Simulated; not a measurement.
# Tb3C2O8, PBE: a self-consistent calculation at fixed positions

Program: an electronic-structure code (development build), plane waves with its own PAW datasets. The cell is a known structure type with other elements put in, at an estimated volume. It was generated, and needn't be a real material.

## Input

Lengths are in Å, energies in eV and positions fractional. Keys for the starting density, mixing and convergence are left out.

```yaml
crystal:
  lattice:
    - [5.109124, 0.0, 0.0]
    - [-2.554562, 4.424634, 0.0]
    - [-2.554562, 1.474878, 6.058975]
  atoms:
    - { symbol: Tb, position: [0.0, 0.0, 0.0] }
    - { symbol: Tb, position: [0.2036, 0.7964, 0.6108] }
    - { symbol: Tb, position: [0.7964, 0.2036, 0.3892] }
    - { symbol: C, position: [0.4052, 0.5948, 0.2156] }
    - { symbol: C, position: [0.5948, 0.4052, 0.7844] }
    - { symbol: O, position: [0.3235, 0.6765, 0.9705] }
    - { symbol: O, position: [0.6765, 0.3235, 0.0295] }
    - { symbol: O, position: [0.2736, 0.7264, 0.2981] }
    - { symbol: O, position: [0.2736, 0.2491, 0.2981] }
    - { symbol: O, position: [0.7509, 0.7264, 0.2981] }
    - { symbol: O, position: [0.7264, 0.2736, 0.7019] }
    - { symbol: O, position: [0.2491, 0.2736, 0.7019] }
    - { symbol: O, position: [0.7264, 0.7509, 0.7019] }
kpoints:
  mp_grid: { grid: [4, 4, 3], shift: [0.0, 0.0, 0.5] }
magnetization:
  spin_polarized: false
scf:
  occupations: { method: fermi_dirac, width: 0.076 }
  lower_state_search: "off"
hamiltonian:
  pseudopotentials: { kind: paw }
  xc: pbe
basis:
  ecutwfc: 420
```

## Result

- Free energy: -34865.9048 eV per cell, -2681.9927 eV per atom (its zero depends on the PAW datasets)
- Energy extrapolated to zero smearing: -34865.2519 eV per cell
- Valence electrons: 113
- k-points at the start of the run: 17
- Spin: not polarised

Electrons near each atom are the smooth valence density's integral over a sphere (radii in Å: Tb 1.40, C 1.06, O 0.95). The spheres may overlap, only waves up to 11 Å⁻¹ are summed, and the values aren't ionic charges.

| Atom | Electrons |
|---|---|
| Tb 1 | 16.85 |
| Tb 2 | 16.91 |
| Tb 3 | 16.91 |
| C 4 | 4.59 |
| C 5 | 4.59 |
| O 6 | 5.77 |
| O 7 | 5.77 |
| O 8 | 5.79 |
| O 9 | 5.79 |
| O 10 | 5.79 |
| O 11 | 5.79 |
| O 12 | 5.79 |
| O 13 | 5.79 |

Long-wave Fourier components of the smooth valence density, as its integral over the cell times exp(-iG·r), in electrons:

| h k l | d, Å | Re | Im |
|---|---|---|---|
| 0 0 1 | 6.059 | -6.28 | 0.00 |
| 0 1 0 | 4.299 | 10.5 | 0.00 |
| 1 0 0 | 4.299 | 10.5 | 0.00 |
| 1 -1 -1 | 4.299 | 10.5 | 0.00 |
| 0 1 1 | 3.978 | -3.15 | 0.00 |
| 1 0 -1 | 3.978 | -3.15 | 0.00 |
| 1 -1 0 | 3.978 | -3.15 | 0.00 |
| 0 1 -1 | 3.170 | 8.32 | 0.00 |
| 1 0 1 | 3.170 | 8.32 | 0.00 |
| 1 -1 -2 | 3.170 | 8.32 | 0.00 |
| 0 0 2 | 3.030 | -1.43 | 0.00 |
| 0 1 2 | 2.809 | 27.4 | 0.00 |
| 1 0 -2 | 2.809 | 27.4 | 0.00 |
| 1 -1 1 | 2.809 | 27.4 | 0.00 |

This state isn't known to be the ground state.
